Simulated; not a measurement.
# HW7, revPBE0: a self-consistent calculation at fixed positions

Program: an electronic-structure code (development build), plane waves with its own PAW datasets. The cell is a crystal's, with a point defect. It was generated, and needn't be a real material.

## Input

Lengths are in Å, energies in eV and positions fractional. Keys for the starting density, mixing and convergence are left out.

```yaml
crystal:
  lattice:
    - [-4.948383, 1.478154, 1.600912]
    - [3.312029, 0.113064, 3.128079]
    - [0.052502, 5.896496, 0.173626]
  atoms:
    - { symbol: H, position: [0.929766, 0.003986, 0.008161] }
    - { symbol: W, position: [0.038626, 0.003703, 0.478642] }
    - { symbol: W, position: [0.989468, 0.524339, 0.289956] }
    - { symbol: W, position: [0.514781, 0.748142, 0.374214] }
    - { symbol: W, position: [0.912316, 0.41962, 0.751664] }
    - { symbol: W, position: [0.424093, 0.231456, 0.174227] }
    - { symbol: W, position: [0.497745, 0.790543, 0.831421] }
    - { symbol: W, position: [0.468764, 0.21028, 0.718915] }
kpoints:
  mp_grid: { grid: [3, 3, 2], shift: [0, 0, 0] }
magnetization:
  spin_polarized: false
scf:
  occupations: { method: methfessel_paxton, width: 0.2179 }
hamiltonian:
  pseudopotentials: { kind: paw }
  xc: revpbe0
basis:
  ecutwfc: 420
```

## Result

The hybrid ran on the mesh above. Its free energy and density were then corrected to a 4×5×3 mesh, by adding the change that a revPBE run showed between the two meshes.

- Free energy: -72733.1728 eV per cell, -9091.6466 eV per atom (its zero depends on the PAW datasets)
- Valence electrons: 99
- k-points at the start of the run: 10
- Spin: not polarised

Electrons near each atom are the smooth valence density's integral over a sphere (radii in Å: H 0.66, W 1.40). The spheres may overlap, only waves up to 11 Å⁻¹ are summed, and the values aren't ionic charges.

| Atom | Electrons |
|---|---|
| H 1 | 0.49 |
| W 2 | 13.42 |
| W 3 | 12.61 |
| W 4 | 12.53 |
| W 5 | 12.97 |
| W 6 | 13.25 |
| W 7 | 13.26 |
| W 8 | 13.65 |

Long-wave Fourier components of the smooth valence density, as its integral over the cell times exp(-iG·r), in electrons:

| h k l | d, Å | Re | Im |
|---|---|---|---|
| 0 0 1 | 5.553 | -12.7 | 1.65 |
| 1 0 0 | 4.537 | -10.2 | -1.99 |
| 1 0 1 | 4.285 | -17.9 | -5.82 |
| 1 -1 0 | 4.161 | -7.77 | -4.25 |
| 0 1 0 | 3.971 | -1.61 | -3.41 |
| 0 1 1 | 3.599 | 0.29 | -1.82 |
| 1 -1 1 | 3.486 | -7.48 | -8.91 |
| 1 -1 -1 | 3.193 | -3.95 | 5.79 |
| 1 0 -1 | 3.049 | -3.66 | 4.63 |
| 0 1 -1 | 2.955 | -7.77 | -5.97 |
| 1 0 2 | 2.826 | 5.47 | -2.17 |
| 0 0 2 | 2.776 | -19.2 | 9.51 |
| 2 -1 1 | 2.606 | -3.87 | 11.2 |
| 2 -1 0 | 2.588 | -9.67 | -9.03 |

This state isn't known to be the ground state.
